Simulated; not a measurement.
# Sb4Na4Ti4O2, PBE: a self-consistent calculation at fixed positions

Program: an electronic-structure code (development build), plane waves with its own PAW datasets. The cell is disordered. It was generated, and needn't be a real material.

## Input

Lengths are in Å, energies in eV and positions fractional. Keys for the starting density, mixing and convergence are left out.

```yaml
crystal:
  lattice:
    - [5.566028, -0.48346, -0.024297]
    - [0.30948, 8.326932, 0.488408]
    - [-0.080365, 0.087558, 6.85199]
  atoms:
    - { symbol: Sb, position: [0.704899, 0.695583, 0.601391] }
    - { symbol: Sb, position: [0.797487, 0.095302, 0.050078] }
    - { symbol: Sb, position: [0.229496, 0.984935, 0.937048] }
    - { symbol: Sb, position: [0.955585, 0.951158, 0.40279] }
    - { symbol: Na, position: [0.377515, 0.46686, 0.407321] }
    - { symbol: Na, position: [0.057335, 0.334503, 0.767437] }
    - { symbol: Na, position: [0.54295, 0.797037, 0.202882] }
    - { symbol: Na, position: [0.029017, 0.65075, 0.125914] }
    - { symbol: Ti, position: [0.206841, 0.693982, 0.704715] }
    - { symbol: Ti, position: [0.865934, 0.328419, 0.342454] }
    - { symbol: Ti, position: [0.547007, 0.197894, 0.694147] }
    - { symbol: Ti, position: [0.511869, 0.467419, 0.972884] }
    - { symbol: O, position: [0.307509, 0.970046, 0.583044] }
    - { symbol: O, position: [0.187878, 0.222403, 0.113425] }
kpoints:
  mp_grid: { grid: [3, 2, 3], shift: [0.0, 0.5, 0.5] }
magnetization:
  spin_polarized: false
scf:
  occupations: { method: fermi_dirac }
  lower_state_search: "off"
hamiltonian:
  pseudopotentials: { kind: paw }
  xc: pbe
basis:
  ecutwfc: 420
```

## Result

- Free energy: -43008.5217 eV per cell, -3072.0373 eV per atom (its zero depends on the PAW datasets)
- Energy extrapolated to zero smearing: -43008.2269 eV per cell
- Valence electrons: 156
- k-points at the start of the run: 9
- Spin: not polarised

Electrons near each atom are the smooth valence density's integral over a sphere (radii in Å: Sb 1.40, Na 1.40, Ti 1.40, O 0.95). The spheres may overlap, only waves up to 11 Å⁻¹ are summed, and the values aren't ionic charges.

| Atom | Electrons |
|---|---|
| Sb 1 | 13.16 |
| Sb 2 | 13.21 |
| Sb 3 | 13.08 |
| Sb 4 | 13.09 |
| Na 5 | 8.46 |
| Na 6 | 8.44 |
| Na 7 | 8.42 |
| Na 8 | 8.38 |
| Ti 9 | 10.61 |
| Ti 10 | 10.51 |
| Ti 11 | 10.56 |
| Ti 12 | 10.47 |
| O 13 | 5.48 |
| O 14 | 5.44 |

Long-wave Fourier components of the smooth valence density, as its integral over the cell times exp(-iG·r), in electrons:

| h k l | d, Å | Re | Im |
|---|---|---|---|
| 0 1 0 | 8.316 | 8.85 | -0.14 |
| 0 0 1 | 6.835 | 2.94 | 3.47 |
| 1 0 0 | 5.580 | 5.49 | -1.46 |
| 0 1 1 | 5.472 | 6.23 | -14.6 |
| 0 1 -1 | 5.108 | 7.72 | -9.71 |
| 1 -1 0 | 4.741 | 7.22 | 1.75 |
| 1 1 0 | 4.533 | 17.1 | -3.26 |
| 1 0 -1 | 4.352 | -14.8 | 2.90 |
| 1 0 1 | 4.294 | 14.2 | -20.2 |
| 0 2 0 | 4.158 | -0.81 | -2.41 |
| 1 -1 -1 | 3.993 | -22.9 | 8.61 |
| 1 1 1 | 3.826 | 5.44 | -8.09 |
| 1 -1 1 | 3.805 | 10.1 | -8.26 |
| 1 1 -1 | 3.731 | 3.96 | 3.62 |

This state isn't known to be the ground state.
